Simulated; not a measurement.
# Cu2F2, PBE +U with spin-orbit coupling: a self-consistent calculation at fixed positions

Program: an electronic-structure code (development build), plane waves with its own PAW datasets. The cell matches entry 9008843 of the Crystallography Open Database, at 1.007 times its volume per atom.

## Input

Lengths are in Å, energies in eV and positions fractional. Keys for the starting density, mixing and convergence are left out.

```yaml
crystal:
  lattice:
    - [2.13268675, 2.13268675, 4.26537349]
    - [4.26537349, 2.13268675, 2.13268675]
    - [2.13268675, 4.26537349, 2.13268675]
  atoms:
    - { symbol: Cu, position: [0.0, 0.0, 0.0], spin: 1, spin_axis: [0.40825, 0.8165, 0.40825] }
    - { symbol: Cu, position: [0.5, 0.5, 0.5], spin: 1, spin_axis: [0.40825, 0.8165, 0.40825] }
    - { symbol: F, position: [0.125, 0.125, 0.125] }
    - { symbol: F, position: [0.625, 0.625, 0.625] }
kpoints:
  mp_grid: { grid: [7, 7, 7], shift: [0.0, 0.0, 0.0] }
magnetization:
  noncollinear: true
  spin_orbit: true
scf:
  occupations: { method: fermi_dirac, width: 0.0147 }
hamiltonian:
  pseudopotentials: { kind: paw_fr }
  xc: pbe
  hubbard:
    projectors: all-electron-ortho-atomic
    sites: [{ species: Cu, l: d, u: 2.6, j: 0.61 }]
basis:
  ecutwfc: 420
```

## Result

- Free energy: -14862.3652 eV per cell, -3715.5913 eV per atom (its zero depends on the PAW datasets)
- Energy extrapolated to zero smearing: -14862.3645 eV per cell
- Valence electrons: 52
- k-points at the start of the run: 175
- Spin: spinor wavefunctions, with every site's spin moment under 0.01 μB

Electrons near each atom are the smooth valence density's integral over a sphere (radii in Å: Cu 1.40, F 0.96). The spheres may overlap, only waves up to 11 Å⁻¹ are summed, and the values aren't ionic charges.

| Atom | Electrons |
|---|---|
| Cu 1 | 19.69 |
| Cu 2 | 19.69 |
| F 3 | 6.84 |
| F 4 | 6.84 |

Eigenvalues of the Hubbard occupation matrices (spin and orbital together):

- Cu 1 3d: 0.96 0.96 0.98 0.98 0.98 0.98 1.00 1.00 1.00 1.00
- Cu 2 3d: 0.96 0.96 0.98 0.98 0.98 0.98 1.00 1.00 1.00 1.00

Long-wave Fourier components of the smooth valence density, as its integral over the cell times exp(-iG·r), in electrons:

| h k l | d, Å | Re | Im |
|---|---|---|---|
| 2 2 2 | 2.463 | 26.5 | 9.53 |
| 1 0 1 | 2.463 | 26.5 | -9.53 |
| 0 1 1 | 2.463 | 26.5 | -9.53 |
| 1 1 0 | 2.463 | 26.5 | -9.53 |
| 1 2 1 | 2.133 | 15.7 | 0.00 |
| 2 1 1 | 2.133 | 15.7 | 0.00 |
| 1 1 2 | 2.133 | 15.7 | 0.00 |
| 3 2 3 | 1.508 | 23.0 | 0.00 |
| 3 3 2 | 1.508 | 23.0 | 0.00 |
| 2 3 3 | 1.508 | 23.0 | 0.00 |
| 0 1 -1 | 1.508 | 23.0 | 0.00 |
| 1 0 -1 | 1.508 | 23.0 | 0.00 |
| 1 -1 0 | 1.508 | 23.0 | 0.00 |
| 3 3 4 | 1.286 | 14.1 | -3.98 |

This state isn't known to be the ground state.
